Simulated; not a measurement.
# Au3Y, a composed functional: a self-consistent calculation at fixed positions

Program: an electronic-structure code (development build), plane waves with its own PAW datasets. The cell is a known structure type with other elements put in, then strained and with its atoms displaced. It was generated, and needn't be a real material.

## Input

Lengths are in Å, energies in eV and positions fractional. Keys for the starting density, mixing and convergence are left out.

```yaml
crystal:
  lattice:
    - [-0.128636, 3.527173, 3.439036]
    - [3.284479, -0.033803, 3.344204]
    - [3.284102, 3.431963, -0.033426]
  atoms:
    - { symbol: Au, position: [0.56795, 0.449231, 0.559532] }
    - { symbol: Au, position: [0.200747, 0.256779, 0.293664] }
    - { symbol: Au, position: [0.735848, 0.75858, 0.727651] }
    - { symbol: "Y", position: [0.974466, 0.049387, 0.985335] }
kpoints:
  mp_grid: { grid: [5, 5, 5], shift: [0.5, 0.0, 0.0] }
magnetization:
  spin_polarized: false
scf:
  occupations: { method: fermi_dirac }
  lower_state_search: "off"
hamiltonian:
  pseudopotentials: { kind: paw }
  xc: { exchange: r2scan, correlation: pbesol }
basis:
  ecutwfc: 500
```

## Result

- Free energy: -43400.7344 eV per cell, -10850.1836 eV per atom (its zero depends on the PAW datasets)
- Energy extrapolated to zero smearing: -43400.7125 eV per cell
- Valence electrons: 68
- k-points at the start of the run: 63
- Spin: not polarised

Electrons near each atom are the smooth valence density's integral over a sphere (radii in Å: Au 1.40, Y 1.40). The spheres may overlap, only waves up to 11 Å⁻¹ are summed, and the values aren't ionic charges.

| Atom | Electrons |
|---|---|
| Au 1 | 18.05 |
| Au 2 | 18.02 |
| Au 3 | 18.07 |
| Y 4 | 8.93 |

Long-wave Fourier components of the smooth valence density, as its integral over the cell times exp(-iG·r), in electrons:

| h k l | d, Å | Re | Im |
|---|---|---|---|
| 1 0 0 | 4.068 | -3.16 | 7.76 |
| 0 0 1 | 3.922 | -12.3 | 6.22 |
| 0 1 0 | 3.919 | -6.89 | -6.55 |
| 1 1 1 | 3.866 | -3.26 | 6.37 |
| 1 0 1 | 3.494 | -11.0 | -11.4 |
| 1 1 0 | 3.406 | -6.73 | -6.20 |
| 0 1 1 | 3.345 | -6.47 | 0.90 |
| 1 -1 0 | 2.462 | 29.0 | 0.00 |
| 2 1 1 | 2.460 | 28.2 | -1.77 |
| 1 0 -1 | 2.433 | 30.6 | 4.49 |
| 0 1 -1 | 2.419 | 29.0 | 4.79 |
| 1 1 2 | 2.373 | 27.2 | -6.45 |
| 1 2 1 | 2.343 | 30.2 | -2.15 |
| 2 0 1 | 2.134 | 0.14 | 8.62 |

This state isn't known to be the ground state.
